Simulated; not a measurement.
# FeF6Rb2La, r2SCAN: a self-consistent calculation at fixed positions

Program: an electronic-structure code (development build), plane waves with its own PAW datasets. The cell is a known structure type with other elements put in, at an estimated volume. It was generated, and needn't be a real material.

## Input

Lengths are in Å, energies in eV and positions fractional. Keys for the starting density, mixing and convergence are left out.

```yaml
crystal:
  lattice:
    - [0.0, 4.310939, 4.310939]
    - [4.310939, 0.0, 4.310939]
    - [4.310939, 4.310939, 0.0]
  atoms:
    - { symbol: Fe, position: [0.0, 0.0, 0.0] }
    - { symbol: F, position: [0.7716, 0.2284, 0.2284] }
    - { symbol: F, position: [0.2284, 0.7716, 0.2284] }
    - { symbol: F, position: [0.2284, 0.7716, 0.7716] }
    - { symbol: F, position: [0.7716, 0.2284, 0.7716] }
    - { symbol: F, position: [0.2284, 0.2284, 0.7716] }
    - { symbol: F, position: [0.7716, 0.7716, 0.2284] }
    - { symbol: Rb, position: [0.25, 0.25, 0.25] }
    - { symbol: Rb, position: [0.75, 0.75, 0.75] }
    - { symbol: La, position: [0.5, 0.5, 0.5] }
kpoints:
  mp_grid: { grid: [4, 4, 4], shift: [0.0, 0.0, 0.0] }
magnetization:
  spin_polarized: false
scf:
  occupations: { method: fermi_dirac }
  lower_state_search: "off"
hamiltonian:
  pseudopotentials: { kind: paw }
  xc: r2scan
basis:
  ecutwfc: 500
```

## Result

- Free energy: -22175.5248 eV per cell, -2217.5525 eV per atom (its zero depends on the PAW datasets)
- Energy extrapolated to zero smearing: -22175.3892 eV per cell
- Valence electrons: 87
- k-points at the start of the run: 8
- Spin: not polarised

Electrons near each atom are the smooth valence density's integral over a sphere (radii in Å: Fe 1.40, F 0.96, Rb 1.40, La 1.40). The spheres may overlap, only waves up to 11 Å⁻¹ are summed, and the values aren't ionic charges.

| Atom | Electrons |
|---|---|
| Fe 1 | 16.28 |
| F 2 | 6.76 |
| F 3 | 6.76 |
| F 4 | 6.76 |
| F 5 | 6.76 |
| F 6 | 6.76 |
| F 7 | 6.76 |
| Rb 8 | 7.49 |
| Rb 9 | 7.49 |
| La 10 | 8.32 |

Long-wave Fourier components of the smooth valence density, as its integral over the cell times exp(-iG·r), in electrons:

| h k l | d, Å | Re | Im |
|---|---|---|---|
| 0 0 1 | 4.978 | 12.0 | 0.00 |
| 0 1 0 | 4.978 | 12.0 | 0.00 |
| 1 0 0 | 4.978 | 12.0 | 0.00 |
| 1 1 1 | 4.978 | 12.0 | 0.00 |
| 0 1 1 | 4.311 | 21.0 | 0.00 |
| 1 0 1 | 4.311 | 21.0 | 0.00 |
| 1 1 0 | 4.311 | 21.0 | 0.00 |
| 0 1 -1 | 3.048 | 13.9 | 0.00 |
| 1 0 -1 | 3.048 | 13.9 | 0.00 |
| 1 1 2 | 3.048 | 13.9 | 0.00 |
| 1 2 1 | 3.048 | 13.9 | 0.00 |
| 1 -1 0 | 3.048 | 13.9 | 0.00 |
| 2 1 1 | 3.048 | 13.9 | 0.00 |
| 0 1 2 | 2.600 | 6.09 | 0.00 |

This state isn't known to be the ground state.
